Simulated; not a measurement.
# BaNiHg2F5, PBE: a self-consistent calculation at fixed positions

Program: an electronic-structure code (development build), plane waves with its own PAW datasets. The cell is a known structure type with other elements put in, then strained and with its atoms displaced. It was generated, and needn't be a real material.

## Input

Lengths are in Å, energies in eV and positions fractional. Keys for the starting density, mixing and convergence are left out.

```yaml
crystal:
  lattice:
    - [0.020912, 5.837527, -0.071471]
    - [3.838822, 0.013658, 0.098697]
    - [1.78139, 2.995814, -5.600161]
  atoms:
    - { symbol: Ba, position: [0.053801, 0.989372, 0.941414] }
    - { symbol: Ni, position: [0.508636, 0.548118, 0.004044] }
    - { symbol: Hg, position: [0.714927, 0.257977, 0.571038] }
    - { symbol: Hg, position: [0.31648, 0.834349, 0.404118] }
    - { symbol: F, position: [0.092568, 0.308617, 0.325946] }
    - { symbol: F, position: [0.581554, 0.415601, 0.284828] }
    - { symbol: F, position: [0.877704, 0.599001, 0.723341] }
    - { symbol: F, position: [0.418615, 0.664491, 0.68714] }
    - { symbol: F, position: [0.484897, 0.085534, 0.948251] }
kpoints:
  mp_grid: { grid: [4, 5, 3], shift: [0.0, 0.5, 0.5] }
magnetization:
  spin_polarized: false
scf:
  occupations: { method: cold, width: 0.2209 }
  lower_state_search: "off"
hamiltonian:
  pseudopotentials: { kind: paw }
  xc: pbe
basis:
  ecutwfc: 420
```

## Result

- Free energy: -43454.8027 eV per cell, -4828.3114 eV per atom (its zero depends on the PAW datasets)
- Energy extrapolated to zero smearing: -43454.8105 eV per cell
- Valence electrons: 103
- k-points at the start of the run: 31
- Spin: not polarised

Electrons near each atom are the smooth valence density's integral over a sphere (radii in Å: Ba 1.40, Ni 1.38, Hg 1.40, F 0.96). The spheres may overlap, only waves up to 11 Å⁻¹ are summed, and the values aren't ionic charges.

| Atom | Electrons |
|---|---|
| Ba 1 | 7.37 |
| Ni 2 | 17.82 |
| Hg 3 | 18.79 |
| Hg 4 | 18.68 |
| F 5 | 6.72 |
| F 6 | 6.72 |
| F 7 | 6.72 |
| F 8 | 6.73 |
| F 9 | 6.79 |

Long-wave Fourier components of the smooth valence density, as its integral over the cell times exp(-iG·r), in electrons:

| h k l | d, Å | Re | Im |
|---|---|---|---|
| 0 0 1 | 5.607 | -8.74 | 2.08 |
| 1 0 1 | 5.231 | -23.8 | 0.55 |
| 1 0 0 | 5.125 | -28.1 | 0.00 |
| 0 1 0 | 3.688 | -12.9 | -0.16 |
| 0 1 1 | 3.572 | -8.15 | 3.71 |
| 1 1 1 | 3.217 | -13.3 | 4.06 |
| 1 -1 0 | 3.193 | -10.1 | -5.64 |
| 1 0 2 | 3.184 | 4.92 | 1.60 |
| 1 0 -1 | 3.112 | 3.95 | -3.00 |
| 2 0 1 | 2.918 | 24.0 | -4.19 |
| 1 -1 1 | 2.845 | 33.3 | -2.64 |
| 1 1 0 | 2.827 | 29.6 | -17.2 |
| 0 0 2 | 2.803 | 14.8 | 7.37 |
| 1 1 2 | 2.755 | 29.3 | -8.20 |

This state isn't known to be the ground state.
